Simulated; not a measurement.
# Mg4Pt2Si2, PBE with spin-orbit coupling: a self-consistent calculation at fixed positions

Program: an electronic-structure code (development build), plane waves with its own PAW datasets. The cell is strained, with displaced atoms. It was generated, and needn't be a real material.

## Input

Lengths are in Å, energies in eV and positions fractional. Keys for the starting density, mixing and convergence are left out.

```yaml
crystal:
  lattice:
    - [2.046366, 3.563397, 0.013047]
    - [-2.022972, 3.54989, 0.015269]
    - [-0.004461, 0.032828, 8.163263]
  atoms:
    - { symbol: Mg, position: [0.352724, 0.315, 0.568608] }
    - { symbol: Mg, position: [0.672486, 0.647305, 0.080997] }
    - { symbol: Mg, position: [0.342494, 0.317002, 0.916288] }
    - { symbol: Mg, position: [0.687298, 0.667664, 0.415836] }
    - { symbol: Pt, position: [0.341154, 0.334262, 0.247036] }
    - { symbol: Pt, position: [0.665347, 0.675799, 0.756365] }
    - { symbol: Si, position: [0.019288, 0.99462, 0.255994] }
    - { symbol: Si, position: [0.992669, 0.011254, 0.760171] }
kpoints:
  mp_grid: { grid: [5, 5, 3], shift: [0.5, 0.0, 0.0] }
magnetization:
  noncollinear: true
  spin_orbit: true
scf:
  occupations: { method: fermi_dirac }
hamiltonian:
  pseudopotentials: { kind: paw_fr }
  xc: pbe
basis:
  ecutwfc: 420
```

## Result

- Free energy: -34085.7919 eV per cell, -4260.7240 eV per atom (its zero depends on the PAW datasets)
- Energy extrapolated to zero smearing: -34085.7597 eV per cell
- Valence electrons: 84
- k-points at the start of the run: 38
- Spin: spinor wavefunctions, with every site's spin moment under 0.01 μB

Electrons near each atom are the smooth valence density's integral over a sphere (radii in Å: Mg 1.40, Pt 1.40, Si 1.40). The spheres may overlap, only waves up to 11 Å⁻¹ are summed, and the values aren't ionic charges.

| Atom | Electrons |
|---|---|
| Mg 1 | 9.31 |
| Mg 2 | 9.40 |
| Mg 3 | 9.44 |
| Mg 4 | 9.40 |
| Pt 5 | 17.54 |
| Pt 6 | 17.50 |
| Si 7 | 3.94 |
| Si 8 | 3.91 |

Long-wave Fourier components of the smooth valence density, as the integral over the cell of the density times exp(-iG·r), in electrons:

| h k l | d, Å | Re | Im |
|---|---|---|---|
| 0 0 1 | 8.163 | 0.76 | -0.69 |
| 0 0 2 | 4.082 | -13.8 | 2.04 |
| 1 1 0 | 3.557 | -25.0 | 0.59 |
| 1 0 0 | 3.542 | -25.2 | 1.47 |
| 0 1 0 | 3.522 | -23.2 | -0.93 |
| 1 1 1 | 3.270 | 8.89 | -2.22 |
| 1 0 1 | 3.253 | -8.27 | -0.31 |
| 1 1 -1 | 3.251 | -7.38 | -0.68 |
| 1 0 -1 | 3.246 | 7.49 | 0.44 |
| 0 1 1 | 3.240 | -8.93 | 2.09 |
| 0 1 -1 | 3.228 | 6.95 | -1.77 |
| 0 0 3 | 2.721 | -3.30 | -0.19 |
| 1 1 2 | 2.692 | 0.55 | -1.54 |
| 1 0 2 | 2.679 | 0.73 | 0.00 |

This state isn't known to be the ground state.
